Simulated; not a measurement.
# I5CsC2H2, r2SCAN: a self-consistent calculation at fixed positions

Program: an electronic-structure code (development build), plane waves with its own PAW datasets. The cell is a crystal's, with a point defect. It was generated, and needn't be a real material.

## Input

Lengths are in Å, energies in eV and positions fractional. Keys for the starting density, mixing and convergence are left out.

```yaml
crystal:
  lattice:
    - [3.370861, 5.7491, 0.053779]
    - [-3.465361, 5.80366, -0.032897]
    - [0.095559, 0.013291, 7.419929]
  atoms:
    - { symbol: I, position: [0.357317, 0.682815, 0.99982] }
    - { symbol: I, position: [0.309728, 0.037966, 0.499003] }
    - { symbol: I, position: [0.966723, 0.344915, 0.995921] }
    - { symbol: I, position: [0.645059, 0.307972, 0.50074] }
    - { symbol: Cs, position: [0.687871, 0.954051, 0.990707] }
    - { symbol: I, position: [0.045059, 0.650652, 0.499423] }
    - { symbol: C, position: [0.661977, 0.667849, 0.092363] }
    - { symbol: C, position: [0.34127, 0.333762, 0.599952] }
    - { symbol: H, position: [0.650584, 0.665335, 0.232923] }
    - { symbol: H, position: [0.342751, 0.316944, 0.746147] }
kpoints:
  mp_grid: { grid: [3, 3, 3], shift: [0.0, 0.5, 0.5] }
magnetization:
  spin_polarized: false
scf:
  occupations: { method: fermi_dirac }
  lower_state_search: "off"
hamiltonian:
  pseudopotentials: { kind: paw }
  xc: r2scan
total_charge: 1
basis:
  ecutwfc: 500
```

## Result

- Free energy: -43862.6968 eV per cell, -4386.2697 eV per atom (its zero depends on the PAW datasets)
- Energy extrapolated to zero smearing: -43862.6422 eV per cell
- Valence electrons: 103
- k-points at the start of the run: 14
- Spin: not polarised

Electrons near each atom are the smooth valence density's integral over a sphere (radii in Å: I 1.40, Cs 1.40, C 1.06, H 0.66). The spheres may overlap, only waves up to 11 Å⁻¹ are summed, and the values aren't ionic charges.

| Atom | Electrons |
|---|---|
| I 1 | 15.09 |
| I 2 | 15.03 |
| I 3 | 15.01 |
| I 4 | 15.12 |
| Cs 5 | 6.78 |
| I 6 | 15.01 |
| C 7 | 3.97 |
| C 8 | 3.86 |
| H 9 | 0.92 |
| H 10 | 0.87 |

Long-wave Fourier components of the smooth valence density, as its integral over the cell times exp(-iG·r), in electrons:

| h k l | d, Å | Re | Im |
|---|---|---|---|
| 0 0 1 | 7.418 | -8.08 | 0.92 |
| 0 1 0 | 5.924 | -11.7 | -2.17 |
| 1 0 0 | 5.840 | -2.14 | -8.39 |
| 1 1 0 | 5.776 | 1.27 | -6.16 |
| 0 1 -1 | 4.675 | -12.9 | 11.9 |
| 1 0 1 | 4.643 | 6.47 | 7.46 |
| 0 1 1 | 4.584 | -3.68 | 11.9 |
| 1 1 1 | 4.566 | -0.58 | -21.6 |
| 1 1 -1 | 4.549 | 8.06 | -21.2 |
| 1 0 -1 | 4.537 | -0.75 | 7.13 |
| 0 0 2 | 3.709 | 63.3 | -4.27 |
| 1 -1 0 | 3.417 | -23.3 | -6.10 |
| 1 2 0 | 3.378 | -19.9 | -5.31 |
| 2 1 0 | 3.332 | -21.8 | 5.90 |

This state isn't known to be the ground state.
